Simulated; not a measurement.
# Ce4Co2InSn4, PBE: a self-consistent calculation at fixed positions

Program: an electronic-structure code (development build), plane waves with its own PAW datasets. The cell is a known structure type with other elements put in, then strained and with its atoms displaced. It was generated, and needn't be a real material.

## Input

Lengths are in Å, energies in eV and positions fractional. Keys for the starting density, mixing and convergence are left out.

```yaml
crystal:
  lattice:
    - [-0.031367, 4.474849, 0.031738]
    - [8.675673, -2.295062, -0.017105]
    - [2.378053, -0.066493, -7.103083]
  atoms:
    - { symbol: Ce, position: [0.352606, 0.724143, 0.939221] }
    - { symbol: Ce, position: [0.623238, 0.29547, 0.051235] }
    - { symbol: Ce, position: [0.609784, 0.167666, 0.62016] }
    - { symbol: Ce, position: [0.36393, 0.823465, 0.356315] }
    - { symbol: Co, position: [0.227258, 0.433027, 0.373599] }
    - { symbol: Co, position: [0.762007, 0.542331, 0.640124] }
    - { symbol: In, position: [0.968277, 0.02029, 0.002899] }
    - { symbol: Sn, position: [0.087964, 0.135239, 0.354553] }
    - { symbol: Sn, position: [0.908544, 0.881413, 0.65831] }
    - { symbol: Sn, position: [0.173006, 0.425155, 0.737142] }
    - { symbol: Sn, position: [0.742849, 0.527112, 0.288477] }
kpoints:
  mp_grid: { grid: [4, 3, 3], shift: [0.5, 0.5, 0.5] }
magnetization:
  spin_polarized: false
scf:
  occupations: { method: fermi_dirac }
  lower_state_search: "off"
hamiltonian:
  pseudopotentials: { kind: paw }
  xc: pbe
basis:
  ecutwfc: 420
```

## Result

- Free energy: -66252.7274 eV per cell, -6022.9752 eV per atom (its zero depends on the PAW datasets)
- Energy extrapolated to zero smearing: -66252.2085 eV per cell
- Valence electrons: 151
- k-points at the start of the run: 18
- Spin: not polarised

Electrons near each atom are the smooth valence density's integral over a sphere (radii in Å: Ce 1.40, Co 1.39, In 1.40, Sn 1.40). The spheres may overlap, only waves up to 11 Å⁻¹ are summed, and the values aren't ionic charges.

| Atom | Electrons |
|---|---|
| Ce 1 | 9.31 |
| Ce 2 | 9.38 |
| Ce 3 | 9.37 |
| Ce 4 | 9.26 |
| Co 5 | 16.76 |
| Co 6 | 16.58 |
| In 7 | 11.48 |
| Sn 8 | 12.55 |
| Sn 9 | 12.50 |
| Sn 10 | 12.49 |
| Sn 11 | 12.56 |

Long-wave Fourier components of the smooth valence density, as its integral over the cell times exp(-iG·r), in electrons:

| h k l | d, Å | Re | Im |
|---|---|---|---|
| 0 1 0 | 8.211 | -19.8 | -7.96 |
| 0 0 1 | 7.102 | -23.1 | 1.20 |
| 0 1 1 | 6.486 | 6.42 | 2.79 |
| 0 1 -1 | 4.686 | 23.7 | 1.73 |
| 1 -1 0 | 4.326 | 16.2 | 2.41 |
| 1 0 0 | 4.308 | 15.0 | 1.90 |
| 0 2 1 | 4.175 | -19.0 | -0.84 |
| 0 2 0 | 4.106 | 26.3 | 7.08 |
| 1 -1 -1 | 3.866 | -10.2 | 4.82 |
| 1 0 1 | 3.802 | -19.0 | 5.18 |
| 0 1 2 | 3.718 | 23.7 | -4.93 |
| 1 0 -1 | 3.575 | 9.63 | -3.46 |
| 0 0 2 | 3.551 | -9.96 | 3.62 |
| 1 -1 1 | 3.545 | -1.33 | 0.12 |

This state isn't known to be the ground state.
